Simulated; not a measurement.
# Ru2, PBE: a self-consistent calculation at fixed positions

Program: an electronic-structure code (development build), plane waves with its own PAW datasets. The system is an isolated atom, molecule or cluster in a periodic box.

## Input

Lengths are in Å, energies in eV and positions fractional. Keys for the starting density, mixing and convergence are left out.

```yaml
crystal:
  lattice:
    - [13.106034, 0.0, 0.0]
    - [0.0, 10.738098, 0.0]
    - [0.0, 0.0, 12.454482]
  atoms:
    - { symbol: Ru, position: [0.111812, 0.882879, 0.078601] }
    - { symbol: Ru, position: [0.936307, 0.013722, 0.960956] }
kpoints:
  mp_grid: { grid: [1, 1, 1], shift: [0.0, 0.0, 0.0] }
magnetization:
  spin_polarized: false
scf:
  occupations: { method: fermi_dirac }
  lower_state_search: "off"
hamiltonian:
  pseudopotentials: { kind: paw }
  xc: pbe
basis:
  ecutwfc: 420
```

## Result

- Free energy: -11743.3013 eV per cell, -5871.6506 eV per atom (its zero depends on the PAW datasets)
- Energy extrapolated to zero smearing: -11742.8317 eV per cell
- Valence electrons: 32
- k-points at the start of the run: 1
- Spin: not polarised

Electrons near each atom are the smooth valence density's integral over a sphere (radii in Å: Ru 1.40). The spheres may overlap, only waves up to 11 Å⁻¹ are summed, and the values aren't ionic charges.

| Atom | Electrons |
|---|---|
| Ru 1 | 14.49 |
| Ru 2 | 14.49 |

Long-wave Fourier components of the smooth valence density, as its integral over the cell times exp(-iG·r), in electrons:

| h k l | d, Å | Re | Im |
|---|---|---|---|
| 1 0 0 | 13.106 | 26.2 | -3.99 |
| 0 0 1 | 12.454 | 28.6 | -3.58 |
| 0 1 0 | 10.738 | 26.6 | 8.94 |
| 1 0 1 | 9.028 | 17.6 | -4.99 |
| 1 0 -1 | 9.028 | 29.5 | -0.79 |
| 1 1 0 | 8.306 | 28.9 | 5.07 |
| 1 -1 0 | 8.306 | 15.2 | -7.86 |
| 0 1 1 | 8.133 | 28.9 | 5.88 |
| 0 1 -1 | 8.133 | 19.0 | 9.17 |
| 1 1 1 | 6.910 | 25.0 | 1.24 |
| 1 1 -1 | 6.910 | 26.7 | 8.19 |
| 1 -1 1 | 6.910 | 5.88 | -4.02 |
| 1 -1 -1 | 6.910 | 22.4 | -8.22 |
| 2 0 0 | 6.553 | 12.4 | -3.88 |

This state isn't known to be the ground state.
